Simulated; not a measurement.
# ScRb3Al2F8, r2SCAN: a self-consistent calculation at fixed positions

Program: an electronic-structure code (development build), plane waves with its own PAW datasets. The cell is a known structure type with other elements put in, then strained and with its atoms displaced. It was generated, and needn't be a real material.

## Input

Lengths are in Å, energies in eV and positions fractional. Keys for the starting density, mixing and convergence are left out.

```yaml
crystal:
  lattice:
    - [6.003971, -0.00048, -0.001974]
    - [-3.002401, 5.144383, 0.006279]
    - [-0.002569, 0.007954, 7.769372]
  atoms:
    - { symbol: Sc, position: [0.983567, 0.989355, 0.006113] }
    - { symbol: Rb, position: [0.010151, 0.00336, 0.502422] }
    - { symbol: Rb, position: [0.32225, 0.653843, 0.145076] }
    - { symbol: Rb, position: [0.645203, 0.313012, 0.864136] }
    - { symbol: Al, position: [0.327486, 0.658387, 0.752307] }
    - { symbol: Al, position: [0.685647, 0.328713, 0.246282] }
    - { symbol: F, position: [0.335927, 0.6547, 0.54121] }
    - { symbol: F, position: [0.678104, 0.344678, 0.455588] }
    - { symbol: F, position: [0.176051, 0.82774, 0.824105] }
    - { symbol: F, position: [0.19834, 0.371511, 0.820531] }
    - { symbol: F, position: [0.631424, 0.817458, 0.831171] }
    - { symbol: F, position: [0.810847, 0.177373, 0.172667] }
    - { symbol: F, position: [0.386986, 0.184733, 0.171515] }
    - { symbol: F, position: [0.813014, 0.62454, 0.17998] }
kpoints:
  mp_grid: { grid: [4, 4, 3], shift: [0.5, 0.5, 0.0] }
magnetization:
  spin_polarized: false
scf:
  occupations: { method: gaussian, width: 0.0466 }
  lower_state_search: "off"
hamiltonian:
  pseudopotentials: { kind: paw }
  xc: r2scan
basis:
  ecutwfc: 500
```

## Result

- Free energy: -19544.0263 eV per cell, -1396.0019 eV per atom (its zero depends on the PAW datasets)
- Energy extrapolated to zero smearing: -19544.0164 eV per cell
- Valence electrons: 100
- k-points at the start of the run: 24
- Spin: not polarised

Electrons near each atom are the smooth valence density's integral over a sphere (radii in Å: Sc 1.40, Rb 1.40, Al 1.40, F 0.96). The spheres may overlap, only waves up to 11 Å⁻¹ are summed, and the values aren't ionic charges.

| Atom | Electrons |
|---|---|
| Sc 1 | 9.68 |
| Rb 2 | 7.46 |
| Rb 3 | 7.53 |
| Rb 4 | 7.54 |
| Al 5 | 5.96 |
| Al 6 | 7.02 |
| F 7 | 6.80 |
| F 8 | 6.80 |
| F 9 | 6.79 |
| F 10 | 6.86 |
| F 11 | 6.82 |
| F 12 | 6.88 |
| F 13 | 6.83 |
| F 14 | 6.85 |

Long-wave Fourier components of the smooth valence density, as its integral over the cell times exp(-iG·r), in electrons:

| h k l | d, Å | Re | Im |
|---|---|---|---|
| 0 0 1 | 7.769 | 17.4 | -0.67 |
| 1 -1 0 | 5.186 | 2.95 | -0.49 |
| 1 0 0 | 5.185 | 1.46 | 0.70 |
| 0 1 0 | 5.144 | 2.20 | -0.53 |
| 1 -1 -1 | 4.316 | 13.7 | -1.85 |
| 1 0 1 | 4.314 | 14.4 | 0.75 |
| 1 0 -1 | 4.312 | -6.45 | 1.73 |
| 1 -1 1 | 4.310 | -3.92 | 1.46 |
| 0 1 1 | 4.293 | -1.85 | 0.93 |
| 0 1 -1 | 4.285 | 15.4 | -1.13 |
| 0 0 2 | 3.885 | -1.46 | -0.45 |
| 1 -1 -2 | 3.111 | 3.98 | 0.39 |
| 1 0 2 | 3.110 | 4.38 | 0.00 |
| 1 0 -2 | 3.108 | 9.15 | 1.97 |

This state isn't known to be the ground state.
